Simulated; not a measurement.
# In6N6, a composed functional: a self-consistent calculation at fixed positions

Program: an electronic-structure code (development build), plane waves with its own PAW datasets. The cell is a slab in vacuum. It was generated, and needn't be a real material.

## Input

Lengths are in Å, energies in eV and positions fractional. Keys for the starting density, mixing and convergence are left out.

```yaml
crystal:
  lattice:
    - [5.670183, 0.0, 0.0]
    - [-0.01227, 3.547982, 0.0]
    - [0.0, 0.0, 19.558238]
  atoms:
    - { symbol: In, position: [0.992894, 0.508734, 0.046303] }
    - { symbol: In, position: [0.97742, 0.986752, 0.212572] }
    - { symbol: In, position: [0.993506, 0.520927, 0.360597] }
    - { symbol: In, position: [0.487888, 0.014781, 0.101765] }
    - { symbol: In, position: [0.485539, 0.475265, 0.255526] }
    - { symbol: In, position: [0.461457, 0.023073, 0.418443] }
    - { symbol: "N", position: [0.369716, 0.525057, 0.058926] }
    - { symbol: "N", position: [0.38208, 0.950005, 0.198003] }
    - { symbol: "N", position: [0.366466, 0.532108, 0.359309] }
    - { symbol: "N", position: [0.858657, 0.995379, 0.110081] }
    - { symbol: "N", position: [0.841034, 0.529942, 0.26016] }
    - { symbol: "N", position: [0.815595, 0.030971, 0.423431] }
kpoints:
  mp_grid: { grid: [3, 5, 1], shift: [0.0, 0.0, 0.0] }
magnetization:
  spin_polarized: false
scf:
  occupations: { method: fermi_dirac }
  lower_state_search: "off"
hamiltonian:
  pseudopotentials: { kind: paw }
  xc: { exchange: { b88: 0.64, rpw86: 0.36 }, correlation: lyp }
basis:
  ecutwfc: 420
```

## Result

- Free energy: -36058.4032 eV per cell, -3004.8669 eV per atom (its zero depends on the PAW datasets)
- Energy extrapolated to zero smearing: -36058.3744 eV per cell
- Valence electrons: 108
- k-points at the start of the run: 8
- Spin: not polarised

Electrons near each atom are the smooth valence density's integral over a sphere (radii in Å: In 1.40, N 1.02). The spheres may overlap, only waves up to 11 Å⁻¹ are summed, and the values aren't ionic charges.

| Atom | Electrons |
|---|---|
| In 1 | 11.44 |
| In 2 | 11.75 |
| In 3 | 11.59 |
| In 4 | 12.02 |
| In 5 | 11.83 |
| In 6 | 11.64 |
| N 7 | 4.79 |
| N 8 | 4.90 |
| N 9 | 4.86 |
| N 10 | 4.81 |
| N 11 | 4.97 |
| N 12 | 4.64 |

Long-wave Fourier components of the smooth valence density, as its integral over the cell times exp(-iG·r), in electrons:

| h k l | d, Å | Re | Im |
|---|---|---|---|
| 0 0 1 | 19.558 | 7.89 | -73.3 |
| 0 0 2 | 9.779 | -7.48 | -2.34 |
| 0 0 3 | 6.519 | 7.00 | -24.2 |
| 1 0 0 | 5.670 | -2.12 | -0.08 |
| 1 0 1 | 5.446 | 5.29 | 0.74 |
| 1 0 -1 | 5.446 | 4.20 | -3.34 |
| 1 0 2 | 4.905 | 0.49 | -1.02 |
| 1 0 -2 | 4.905 | -0.77 | -2.14 |
| 0 0 4 | 4.890 | -6.48 | -3.16 |
| 1 0 3 | 4.278 | 6.37 | 0.97 |
| 1 0 -3 | 4.278 | 10.4 | -7.63 |
| 0 0 5 | 3.912 | 11.4 | -22.6 |
| 1 0 4 | 3.703 | 1.70 | -2.56 |
| 1 0 -4 | 3.703 | 5.56 | 7.00 |

This state isn't known to be the ground state.
